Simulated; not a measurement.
# Mo4Se8Ga, RPBE: a self-consistent calculation at fixed positions

Program: an electronic-structure code (development build), plane waves with its own PAW datasets. The cell matches entry 4003979 of the Crystallography Open Database, at 1.032 times its volume per atom.

## Input

Lengths are in Å, energies in eV and positions fractional. Keys for the starting density, mixing and convergence are left out.

```yaml
crystal:
  lattice:
    - [3.6481048, 2.10623892, 5.87347499]
    - [-3.6481048, 2.10623892, 5.87347499]
    - [0.0, -4.21247784, 5.87347499]
  atoms:
    - { symbol: Mo, position: [0.4018, 0.4018, 0.4018] }
    - { symbol: Mo, position: [0.3976, 0.8051, 0.3976] }
    - { symbol: Mo, position: [0.3976, 0.3976, 0.8051] }
    - { symbol: Mo, position: [0.8051, 0.3976, 0.3976] }
    - { symbol: Se, position: [0.6353, 0.6353, 0.6353] }
    - { symbol: Se, position: [0.6395, 0.0897, 0.6395] }
    - { symbol: Se, position: [0.6395, 0.6395, 0.0897] }
    - { symbol: Se, position: [0.0897, 0.6395, 0.6395] }
    - { symbol: Se, position: [0.1365, 0.1365, 0.1365] }
    - { symbol: Se, position: [0.1384, 0.5905, 0.1384] }
    - { symbol: Se, position: [0.1384, 0.1384, 0.5905] }
    - { symbol: Se, position: [0.5905, 0.1384, 0.1384] }
    - { symbol: Ga, position: [0.0, 0.0, 0.0] }
kpoints:
  mp_grid: { grid: [3, 3, 3], shift: [0.5, 0.5, 0.5] }
magnetization:
  spin_polarized: false
scf:
  occupations: { method: fermi_dirac }
  lower_state_search: "off"
hamiltonian:
  pseudopotentials: { kind: paw }
  xc: rpbe
basis:
  ecutwfc: 420
```

## Result

- Free energy: -67448.9765 eV per cell, -5188.3828 eV per atom (its zero depends on the PAW datasets)
- Energy extrapolated to zero smearing: -67448.8641 eV per cell
- Valence electrons: 197
- k-points at the start of the run: 6
- Spin: not polarised

Electrons near each atom are the smooth valence density's integral over a sphere (radii in Å: Mo 1.40, Se 1.40, Ga 1.40). The spheres may overlap, only waves up to 11 Å⁻¹ are summed, and the values aren't ionic charges.

| Atom | Electrons |
|---|---|
| Mo 1 | 12.72 |
| Mo 2 | 12.73 |
| Mo 3 | 12.73 |
| Mo 4 | 12.73 |
| Se 5 | 15.23 |
| Se 6 | 15.21 |
| Se 7 | 15.21 |
| Se 8 | 15.21 |
| Se 9 | 15.14 |
| Se 10 | 15.10 |
| Se 11 | 15.10 |
| Se 12 | 15.10 |
| Ga 13 | 12.19 |

Long-wave Fourier components of the smooth valence density, as its integral over the cell times exp(-iG·r), in electrons:

| h k l | d, Å | Re | Im |
|---|---|---|---|
| 0 1 0 | 5.948 | -12.9 | -9.75 |
| 1 0 0 | 5.948 | -12.9 | -9.75 |
| 0 0 1 | 5.948 | -12.9 | -9.75 |
| 1 1 1 | 5.873 | -14.3 | 9.98 |
| 0 1 1 | 5.135 | 8.82 | 0.11 |
| 1 0 1 | 5.135 | 8.82 | 0.11 |
| 1 1 0 | 5.135 | 8.82 | 0.11 |
| 1 -1 0 | 3.648 | 15.1 | 0.00 |
| 0 1 -1 | 3.648 | 15.1 | 0.00 |
| 1 0 -1 | 3.648 | 15.1 | 0.00 |
| 1 2 1 | 3.614 | 15.1 | -1.03 |
| 1 1 2 | 3.614 | 15.1 | -1.03 |
| 2 1 1 | 3.614 | 15.1 | -1.03 |
| 1 -1 1 | 3.110 | 15.8 | 10.9 |

This state isn't known to be the ground state.
